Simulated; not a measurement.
# Ti6Cd3, r2SCAN: a self-consistent calculation at fixed positions

Program: an electronic-structure code (development build), plane waves with its own PAW datasets. The cell is a slab in vacuum. It was generated, and needn't be a real material.

## Input

Lengths are in Å, energies in eV and positions fractional. Keys for the starting density, mixing and convergence are left out.

```yaml
crystal:
  lattice:
    - [4.179094, 0.0, 0.0]
    - [2.175816, 7.831341, 0.0]
    - [0.0, 0.0, 21.45617284]
  atoms:
    - { symbol: Ti, position: [0.010853, 0.448871, 0.45025661] }
    - { symbol: Ti, position: [0.449652, 0.566764, 0.52775549] }
    - { symbol: Ti, position: [0.879245, 0.703553, 0.60384361] }
    - { symbol: Ti, position: [0.395262, 0.682459, 0.39615639] }
    - { symbol: Ti, position: [0.846395, 0.802095, 0.48174674] }
    - { symbol: Ti, position: [0.27574, 0.923282, 0.56245552] }
    - { symbol: Cd, position: [0.220527, 0.068365, 0.41962686] }
    - { symbol: Cd, position: [0.651739, 0.182782, 0.50039354] }
    - { symbol: Cd, position: [0.095893, 0.308128, 0.58434156] }
kpoints:
  mp_grid: { grid: [5, 3, 1], shift: [0.5, 0.0, 0.0] }
magnetization:
  spin_polarized: false
scf:
  occupations: { method: cold, width: 0.0445 }
  lower_state_search: "off"
hamiltonian:
  pseudopotentials: { kind: paw }
  xc: r2scan
efield:
  axis: 3
  dipole_correction: true
basis:
  ecutwfc: 500
```

## Result

- Free energy: -39823.1069 eV per cell, -4424.7897 eV per atom (its zero depends on the PAW datasets)
- Energy extrapolated to zero smearing: -39823.1071 eV per cell
- Valence electrons: 132
- k-points at the start of the run: 8
- Spin: not polarised

Electrons near each atom are the smooth valence density's integral over a sphere (radii in Å: Ti 1.40, Cd 1.40). The spheres may overlap, only waves up to 11 Å⁻¹ are summed, and the values aren't ionic charges.

| Atom | Electrons |
|---|---|
| Ti 1 | 10.64 |
| Ti 2 | 10.78 |
| Ti 3 | 10.67 |
| Ti 4 | 10.53 |
| Ti 5 | 10.79 |
| Ti 6 | 10.65 |
| Cd 7 | 18.74 |
| Cd 8 | 18.85 |
| Cd 9 | 18.74 |

Long-wave Fourier components of the smooth valence density, as its integral over the cell times exp(-iG·r), in electrons:

| h k l | d, Å | Re | Im |
|---|---|---|---|
| 0 0 1 | 21.456 | -119 | 2.07 |
| 0 0 2 | 10.728 | 84.4 | -3.28 |
| 0 1 0 | 7.831 | 3.17 | -5.41 |
| 0 1 1 | 7.357 | -1.22 | 0.53 |
| 0 1 -1 | 7.357 | -5.54 | 12.4 |
| 0 0 3 | 7.152 | -41.3 | 3.18 |
| 0 1 2 | 6.325 | 0.36 | 1.11 |
| 0 1 -2 | 6.325 | 7.05 | -18.7 |
| 0 0 4 | 5.364 | 3.59 | -1.85 |
| 0 1 3 | 5.281 | -0.50 | -0.36 |
| 0 1 -3 | 5.281 | -6.46 | 20.8 |
| 0 1 4 | 4.426 | 1.04 | -1.05 |
| 0 1 -4 | 4.426 | 3.38 | -16.8 |
| 0 0 5 | 4.291 | 19.3 | -0.14 |

This state isn't known to be the ground state.
